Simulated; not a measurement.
# RuSr2H6, r2SCAN: a self-consistent calculation at fixed positions

Program: an electronic-structure code (development build), plane waves with its own PAW datasets. The cell is strained, with displaced atoms. It was generated, and needn't be a real material.

## Input

Lengths are in Å, energies in eV and positions fractional. Keys for the starting density, mixing and convergence are left out.

```yaml
crystal:
  lattice:
    - [0.005763, 3.849225, 3.828338]
    - [3.792859, 0.027398, 3.806703]
    - [3.856914, 3.891645, -0.036656]
  atoms:
    - { symbol: Ru, position: [0.006836, 0.982008, 0.02161] }
    - { symbol: Sr, position: [0.259503, 0.31609, 0.217592] }
    - { symbol: Sr, position: [0.780144, 0.769894, 0.725109] }
    - { symbol: H, position: [0.774586, 0.220174, 0.231745] }
    - { symbol: H, position: [0.239767, 0.761043, 0.199523] }
    - { symbol: H, position: [0.246826, 0.763515, 0.789156] }
    - { symbol: H, position: [0.772994, 0.23026, 0.786851] }
    - { symbol: H, position: [0.216816, 0.239, 0.763968] }
    - { symbol: H, position: [0.788234, 0.753746, 0.213544] }
kpoints:
  mp_grid: { grid: [4, 4, 4], shift: [0.0, 0.0, 0.0] }
magnetization:
  spin_polarized: false
scf:
  occupations: { method: fermi_dirac }
  lower_state_search: "off"
hamiltonian:
  pseudopotentials: { kind: paw }
  xc: r2scan
basis:
  ecutwfc: 500
```

## Result

- Free energy: -13102.2856 eV per cell, -1455.8095 eV per atom (its zero depends on the PAW datasets)
- Energy extrapolated to zero smearing: -13102.2856 eV per cell
- Valence electrons: 42
- k-points at the start of the run: 36
- Spin: not polarised

Electrons near each atom are the smooth valence density's integral over a sphere (radii in Å: Ru 1.40, Sr 1.40, H 0.66). The spheres may overlap, only waves up to 11 Å⁻¹ are summed, and the values aren't ionic charges.

| Atom | Electrons |
|---|---|
| Ru 1 | 15.66 |
| Sr 2 | 8.06 |
| Sr 3 | 8.01 |
| H 4 | 0.70 |
| H 5 | 0.76 |
| H 6 | 0.70 |
| H 7 | 0.67 |
| H 8 | 0.67 |
| H 9 | 0.70 |

Long-wave Fourier components of the smooth valence density, as the integral over the cell of the density times exp(-iG·r), in electrons:

| h k l | d, Å | Re | Im |
|---|---|---|---|
| 0 0 1 | 4.487 | 14.0 | -1.69 |
| 1 1 1 | 4.430 | 14.5 | -0.96 |
| 1 0 0 | 4.422 | 14.2 | -0.67 |
| 0 1 0 | 4.388 | 11.2 | 1.97 |
| 1 0 1 | 3.856 | 1.49 | -2.95 |
| 1 1 0 | 3.836 | 2.50 | 5.36 |
| 0 1 1 | 3.821 | 1.71 | 1.06 |
| 1 1 2 | 2.739 | 15.8 | -1.77 |
| 1 0 -1 | 2.728 | 15.3 | -1.65 |
| 0 1 -1 | 2.724 | 14.5 | -1.09 |
| 2 1 1 | 2.714 | 15.1 | -3.94 |
| 1 -1 0 | 2.690 | 15.0 | -0.06 |
| 1 2 1 | 2.687 | 14.3 | -3.26 |
| 1 0 2 | 2.340 | 5.75 | -2.47 |

This state isn't known to be the ground state.
